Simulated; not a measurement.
# F3RbCa, HSE06: a self-consistent calculation at fixed positions

Program: an electronic-structure code (development build), plane waves with its own PAW datasets. The cell matches entry 1530112 of the Crystallography Open Database, at 0.971 times its volume per atom.

## Input

Lengths are in Å, energies in eV and positions fractional. Keys for the starting density, mixing and convergence are left out.

```yaml
crystal:
  lattice:
    - [4.401894, 0.0, 0.0]
    - [0.0, 4.401894, 0.0]
    - [0.0, 0.0, 4.401894]
  atoms:
    - { symbol: F, position: [0.0, 0.5, 0.5] }
    - { symbol: F, position: [0.5, 0.0, 0.5] }
    - { symbol: F, position: [0.5, 0.5, 0.0] }
    - { symbol: Rb, position: [0.0, 0.0, 0.0] }
    - { symbol: Ca, position: [0.5, 0.5, 0.5] }
kpoints:
  mp_grid: { grid: [3, 3, 3], shift: [0, 0, 0] }
magnetization:
  spin_polarized: false
scf:
  occupations: { method: gaussian, width: 0.075 }
hamiltonian:
  pseudopotentials: { kind: paw }
  xc: hse06
basis:
  ecutwfc: 420
```

## Result

The hybrid ran on the mesh above. Its free energy and density were then corrected to a 4×4×4 mesh, by adding the change that a PBE run showed between the two meshes.

- Free energy: -7521.0048 eV per cell, -1504.2010 eV per atom (its zero depends on the PAW datasets)
- Valence electrons: 40
- k-points at the start of the run: 4
- Spin: not polarised

Electrons near each atom are the smooth valence density's integral over a sphere (radii in Å: F 0.96, Rb 1.40, Ca 1.40). The spheres may overlap, only waves up to 11 Å⁻¹ are summed, and the values aren't ionic charges.

| Atom | Electrons |
|---|---|
| F 1 | 6.77 |
| F 2 | 6.77 |
| F 3 | 6.77 |
| Rb 4 | 7.46 |
| Ca 5 | 8.75 |

Long-wave Fourier components of the smooth valence density, as the integral over the cell of the density times exp(-iG·r), in electrons:

| h k l | d, Å | Re | Im |
|---|---|---|---|
| 0 0 1 | 4.402 | -7.66 | 0.00 |
| 0 1 0 | 4.402 | -7.66 | 0.00 |
| 1 0 0 | 4.402 | -7.66 | 0.00 |
| 0 1 1 | 3.113 | 4.50 | 0.00 |
| 0 1 -1 | 3.113 | 4.50 | 0.00 |
| 1 0 1 | 3.113 | 4.50 | 0.00 |
| 1 0 -1 | 3.113 | 4.50 | 0.00 |
| 1 1 0 | 3.113 | 4.50 | 0.00 |
| 1 -1 0 | 3.113 | 4.50 | 0.00 |
| 1 1 1 | 2.541 | 13.5 | 0.00 |
| 1 1 -1 | 2.541 | 13.5 | 0.00 |
| 1 -1 1 | 2.541 | 13.5 | 0.00 |
| 1 -1 -1 | 2.541 | 13.5 | 0.00 |
| 0 0 2 | 2.201 | 19.9 | 0.00 |

This state isn't known to be the ground state.
